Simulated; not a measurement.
# WC, a composed functional: a self-consistent calculation at fixed positions

Program: an electronic-structure code (development build), plane waves with its own PAW datasets. The cell matches entry 2102277 of the Crystallography Open Database, at 0.992 times its volume per atom.

## Input

Lengths are in Å, energies in eV and positions fractional. Keys for the starting density, mixing and convergence are left out.

```yaml
crystal:
  lattice:
    - [2.88340433, 0.0, 0.0]
    - [-1.44170217, 2.49710234, 0.0]
    - [0.0, 0.0, 2.82177949]
  atoms:
    - { symbol: W, position: [0.0, 0.0, 0.0], spin: 1.0 }
    - { symbol: C, position: [0.66667, 0.33333, 0.5] }
kpoints:
  mp_grid: { grid: [4, 4, 4], shift: [0, 0, 0] }
magnetization:
  spin_polarized: true
scf:
  occupations: { method: fermi_dirac }
hamiltonian:
  pseudopotentials: { kind: paw }
  xc: { exchange: pbesol, correlation: pbesol, exx: { coeff: 0.154 } }
basis:
  ecutwfc: 420
```

## Result

The hybrid ran on the mesh above. Its free energy and density were then corrected to a 7×7×6 mesh, by adding the change that a PBEsol run showed between the two meshes.

- Free energy: -10525.5644 eV per cell, -5262.7822 eV per atom (its zero depends on the PAW datasets)
- Valence electrons: 18
- k-points at the start of the run: 12
- Spin: collinear, with every site's spin moment under 0.01 μB

Electrons near each atom are the smooth valence density's integral over a sphere (radii in Å: W 1.40, C 1.06). The spheres may overlap, only waves up to 11 Å⁻¹ are summed, and the values aren't ionic charges.

| Atom | Electrons |
|---|---|
| W 1 | 13.07 |
| C 2 | 4.13 |

Long-wave Fourier components of the smooth valence density, as its integral over the cell times exp(-iG·r), in electrons:

| h k l | d, Å | Re | Im |
|---|---|---|---|
| 0 0 1 | 2.822 | 4.58 | 0.00 |
| 0 1 0 | 2.497 | 4.78 | -1.59 |
| 1 0 0 | 2.497 | 4.78 | 1.59 |
| 1 -1 0 | 2.497 | 4.78 | -1.59 |
| 0 1 1 | 1.870 | 3.83 | 0.90 |
| 0 1 -1 | 1.870 | 3.83 | 0.90 |
| 1 -1 1 | 1.870 | 3.83 | 0.90 |
| 1 -1 -1 | 1.870 | 3.83 | 0.90 |
| 1 0 1 | 1.870 | 3.83 | -0.90 |
| 1 0 -1 | 1.870 | 3.83 | -0.90 |
| 1 1 0 | 1.442 | 1.97 | 0.00 |
| 1 -2 0 | 1.442 | 1.97 | 0.00 |
| 2 -1 0 | 1.442 | 1.97 | 0.00 |
| 0 0 2 | 1.411 | 1.81 | 0.00 |

This state isn't known to be the ground state.
